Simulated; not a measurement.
# WZnSr2O6, a composed functional: a self-consistent calculation at fixed positions

Program: an electronic-structure code (development build), plane waves with its own PAW datasets. The cell is a slab in vacuum. It was generated, and needn't be a real material.

## Input

Lengths are in Å, energies in eV and positions fractional. Keys for the starting density, mixing and convergence are left out.

```yaml
crystal:
  lattice:
    - [5.828634, 0.0, 0.0]
    - [2.738512, -4.95246, 0.0]
    - [0.0, 0.0, 20.40271823]
  atoms:
    - { symbol: W, position: [0.219529, 0.178827, 0.51283776], spin: 1.0 }
    - { symbol: Zn, position: [0.563076, 0.535627, 0.41661116] }
    - { symbol: Sr, position: [0.515263, 0.485374, 0.58136162] }
    - { symbol: Sr, position: [0.905951, 0.84415, 0.46555261] }
    - { symbol: O, position: [0.57132, 0.01079, 0.58338885] }
    - { symbol: O, position: [0.089184, 0.497986, 0.57155927] }
    - { symbol: O, position: [0.895244, 0.34863, 0.46577779] }
    - { symbol: O, position: [0.381896, 0.825185, 0.46247662] }
    - { symbol: O, position: [0.392506, 0.326496, 0.46682484] }
    - { symbol: O, position: [0.090633, 0.026452, 0.57176274] }
kpoints:
  mp_grid: { grid: [4, 4, 1], shift: [0.0, 0.5, 0.0] }
magnetization:
  spin_polarized: true
scf:
  occupations: { method: gaussian, width: 0.0152 }
hamiltonian:
  pseudopotentials: { kind: paw }
  xc:
    exchange: { pbe: { weight: 1.0, kappa: 0.879, mu: 0.1418 } }
    correlation: lda
efield:
  axis: 3
  dipole_correction: true
  amplitude: -0.04
basis:
  ecutwfc: 420
```

## Result

- Free energy: -24174.2459 eV per cell, -2417.4246 eV per atom (its zero depends on the PAW datasets)
- Energy extrapolated to zero smearing: -24174.2459 eV per cell
- Valence electrons: 82
- k-points at the start of the run: 8
- Spin: collinear
- Total spin moment of the cell: about 0.0 μB

Electrons near each atom are the smooth valence density's integral over a sphere (radii in Å: W 1.40, Zn 1.40, Sr 1.40, O 0.95). The spheres may overlap, only waves up to 11 Å⁻¹ are summed, and the values aren't ionic charges. The spin moments are the program's own, from other spheres that don't overlap.

| Atom | Electrons | Spin moment, μB |
|---|---|---|
| W 1 | 13.30 | 0.01 |
| Zn 2 | 11.90 | 0.01 |
| Sr 3 | 7.98 | 0.00 |
| Sr 4 | 7.96 | 0.00 |
| O 5 | 5.48 | -0.21 |
| O 6 | 5.62 | -0.04 |
| O 7 | 5.74 | 0.00 |
| O 8 | 5.78 | 0.02 |
| O 9 | 5.77 | 0.01 |
| O 10 | 5.68 | -0.02 |

Long-wave Fourier components of the smooth valence density, as its integral over the cell times exp(-iG·r), in electrons:

| h k l | d, Å | Re | Im |
|---|---|---|---|
| 0 0 1 | 20.403 | -75.5 | 2.25 |
| 0 0 2 | 10.201 | 58.0 | -3.14 |
| 0 0 3 | 6.801 | -34.6 | 1.82 |
| 1 0 0 | 5.101 | -8.26 | -9.25 |
| 0 0 4 | 5.101 | 11.5 | 1.68 |
| 0 1 0 | 4.952 | -6.14 | -7.84 |
| 1 0 1 | 4.949 | 10.1 | 12.2 |
| 1 0 -1 | 4.949 | 2.62 | 6.61 |
| 1 1 0 | 4.945 | 1.87 | -8.62 |
| 0 1 1 | 4.813 | 7.86 | 12.5 |
| 0 1 -1 | 4.813 | 1.64 | 3.24 |
| 1 1 1 | 4.806 | -4.06 | 3.66 |
| 1 1 -1 | 4.806 | 2.72 | 12.4 |
| 1 0 2 | 4.562 | -8.17 | -14.9 |

This state isn't known to be the ground state.
